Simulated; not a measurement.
# Tl3Nd, r2SCAN: a self-consistent calculation at fixed positions

Program: an electronic-structure code (development build), plane waves with its own PAW datasets. The cell is a known structure type with other elements put in, at an estimated volume. It was generated, and needn't be a real material.

## Input

Lengths are in Å, energies in eV and positions fractional. Keys for the starting density, mixing and convergence are left out.

```yaml
crystal:
  lattice:
    - [4.768928, 0.0, 0.0]
    - [0.0, 4.768928, 0.0]
    - [0.0, 0.0, 4.768928]
  atoms:
    - { symbol: Tl, position: [0.0, 0.5, 0.5] }
    - { symbol: Tl, position: [0.5, 0.0, 0.5] }
    - { symbol: Tl, position: [0.5, 0.5, 0.0] }
    - { symbol: Nd, position: [0.0, 0.0, 0.0] }
kpoints:
  mp_grid: { grid: [4, 4, 4], shift: [0.0, 0.0, 0.0] }
magnetization:
  spin_polarized: false
scf:
  occupations: { method: fermi_dirac }
  lower_state_search: standard
hamiltonian:
  pseudopotentials: { kind: paw }
  xc: r2scan
basis:
  ecutwfc: 500
```

## Result

- Free energy: -41719.7882 eV per cell, -10429.9470 eV per atom (its zero depends on the PAW datasets)
- Energy extrapolated to zero smearing: -41719.5990 eV per cell
- Valence electrons: 53
- k-points at the start of the run: 36 (the crystal's symmetry wasn't imposed)
- Spin: not polarised

Electrons near each atom are the smooth valence density's integral over a sphere (radii in Å: Tl 1.40, Nd 1.40). The spheres may overlap, only waves up to 11 Å⁻¹ are summed, and the values aren't ionic charges.

| Atom | Electrons |
|---|---|
| Tl 1 | 11.35 |
| Tl 2 | 11.35 |
| Tl 3 | 11.35 |
| Nd 4 | 11.51 |

Long-wave Fourier components of the smooth valence density, as its integral over the cell times exp(-iG·r), in electrons:

| h k l | d, Å | Re | Im |
|---|---|---|---|
| 0 0 1 | 4.769 | 0.06 | 0.00 |
| 0 1 0 | 4.769 | 0.06 | 0.00 |
| 1 0 0 | 4.769 | 0.06 | 0.00 |
| 0 1 1 | 3.372 | -0.41 | 0.00 |
| 0 1 -1 | 3.372 | -0.41 | 0.00 |
| 1 0 1 | 3.372 | -0.41 | 0.00 |
| 1 0 -1 | 3.372 | -0.41 | 0.00 |
| 1 1 0 | 3.372 | -0.41 | 0.00 |
| 1 -1 0 | 3.372 | -0.41 | 0.00 |
| 1 1 1 | 2.753 | 24.6 | 0.00 |
| 1 1 -1 | 2.753 | 24.6 | 0.00 |
| 1 -1 1 | 2.753 | 24.6 | 0.00 |
| 1 -1 -1 | 2.753 | 24.6 | 0.00 |
| 0 0 2 | 2.385 | 20.0 | 0.00 |

This state isn't known to be the ground state.
